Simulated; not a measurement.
# Ba2H2I2, revPBE0: a self-consistent calculation at fixed positions

Program: an electronic-structure code (development build), plane waves with its own PAW datasets. The cell matches entry 9009160 of the Crystallography Open Database, at 1.022 times its volume per atom.

## Input

Lengths are in Å, energies in eV and positions fractional. Keys for the starting density, mixing and convergence are left out.

```yaml
crystal:
  lattice:
    - [4.862945, 0.0, 0.0]
    - [0.0, 4.862945, 0.0]
    - [0.0, 0.0, 7.923941]
  atoms:
    - { symbol: Ba, position: [0.0, 0.5, 0.19] }
    - { symbol: Ba, position: [0.5, 0.0, 0.81] }
    - { symbol: H, position: [0.0, 0.0, 0.0] }
    - { symbol: H, position: [0.5, 0.5, 0.0] }
    - { symbol: I, position: [0.0, 0.5, 0.68] }
    - { symbol: I, position: [0.5, 0.0, 0.32] }
kpoints:
  mp_grid: { grid: [2, 2, 1], shift: [0, 0, 0] }
magnetization:
  spin_polarized: false
scf:
  occupations: { method: fermi_dirac }
hamiltonian:
  pseudopotentials: { kind: paw }
  xc: revpbe0
basis:
  ecutwfc: 420
```

## Result

The hybrid ran on the mesh above. Its free energy and density were then corrected to a 4×4×3 mesh, by adding the change that a revPBE run showed between the two meshes.

- Free energy: -26999.8422 eV per cell, -4499.9737 eV per atom (its zero depends on the PAW datasets)
- Valence electrons: 56
- k-points at the start of the run: 3
- Spin: not polarised

Electrons near each atom are the smooth valence density's integral over a sphere (radii in Å: Ba 1.40, H 0.66, I 1.40). The spheres may overlap, only waves up to 11 Å⁻¹ are summed, and the values aren't ionic charges.

| Atom | Electrons |
|---|---|
| Ba 1 | 7.30 |
| Ba 2 | 7.30 |
| H 3 | 0.62 |
| H 4 | 0.62 |
| I 5 | 15.16 |
| I 6 | 15.16 |

Long-wave Fourier components of the smooth valence density, as its integral over the cell times exp(-iG·r), in electrons:

| h k l | d, Å | Re | Im |
|---|---|---|---|
| 0 0 1 | 7.924 | -5.15 | 0.00 |
| 0 1 1 | 4.145 | 0.00 | -13.1 |
| 0 1 -1 | 4.145 | 0.00 | 13.1 |
| 1 0 1 | 4.145 | 0.00 | 13.1 |
| 1 0 -1 | 4.145 | 0.00 | -13.1 |
| 0 0 2 | 3.962 | -21.2 | 0.00 |
| 1 1 0 | 3.439 | -29.3 | 0.00 |
| 1 -1 0 | 3.439 | -29.3 | 0.00 |
| 1 1 1 | 3.154 | 8.02 | 0.00 |
| 1 1 -1 | 3.154 | 8.02 | 0.00 |
| 1 -1 1 | 3.154 | 8.02 | 0.00 |
| 1 -1 -1 | 3.154 | 8.02 | 0.00 |
| 0 1 2 | 3.072 | 0.00 | 20.8 |
| 0 1 -2 | 3.072 | 0.00 | -20.8 |

This state isn't known to be the ground state.
